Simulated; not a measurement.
# AgSm, r2SCAN: a self-consistent calculation at fixed positions

Program: an electronic-structure code (development build), plane waves with its own PAW datasets. The cell matches entry 1509544 of the Crystallography Open Database, at 1.049 times its volume per atom.

## Input

Lengths are in Å, energies in eV and positions fractional. Keys for the starting density, mixing and convergence are left out.

```yaml
crystal:
  lattice:
    - [3.73167475, 0.0, 0.0]
    - [0.0, 3.73167475, 0.0]
    - [0.0, 0.0, 3.73167475]
  atoms:
    - { symbol: Ag, position: [0.0, 0.0, 0.0] }
    - { symbol: Sm, position: [0.5, 0.5, 0.5] }
kpoints:
  mp_grid: { grid: [5, 5, 5], shift: [0.0, 0.0, 0.0] }
magnetization:
  spin_polarized: false
scf:
  occupations: { method: tetrahedron }
hamiltonian:
  pseudopotentials: { kind: paw }
  xc: r2scan
basis:
  ecutwfc: 500
```

## Result

- Free energy: -15857.6051 eV per cell, -7928.8025 eV per atom (its zero depends on the PAW datasets)
- Valence electrons: 35
- k-points at the start of the run: 63 (the crystal's symmetry wasn't imposed)
- Spin: not polarised

Electrons near each atom are the smooth valence density's integral over a sphere (radii in Å: Ag 1.40, Sm 1.40). The spheres may overlap, only waves up to 11 Å⁻¹ are summed, and the values aren't ionic charges.

| Atom | Electrons |
|---|---|
| Ag 1 | 18.12 |
| Sm 2 | 13.67 |

Long-wave Fourier components of the smooth valence density, as its integral over the cell times exp(-iG·r), in electrons:

| h k l | d, Å | Re | Im |
|---|---|---|---|
| 0 0 1 | 3.732 | 4.13 | 0.00 |
| 0 1 0 | 3.732 | 4.13 | 0.00 |
| 1 0 0 | 3.732 | 4.13 | 0.00 |
| 0 1 1 | 2.639 | 19.0 | 0.00 |
| 0 1 -1 | 2.639 | 19.0 | 0.00 |
| 1 0 1 | 2.639 | 19.0 | 0.00 |
| 1 0 -1 | 2.639 | 19.0 | 0.00 |
| 1 1 0 | 2.639 | 19.0 | 0.00 |
| 1 -1 0 | 2.639 | 19.0 | 0.00 |
| 1 1 1 | 2.155 | 3.18 | 0.00 |
| 1 1 -1 | 2.155 | 3.18 | 0.00 |
| 1 -1 1 | 2.155 | 3.18 | 0.00 |
| 1 -1 -1 | 2.155 | 3.18 | 0.00 |
| 0 0 2 | 1.866 | 12.0 | 0.00 |

This state isn't known to be the ground state.
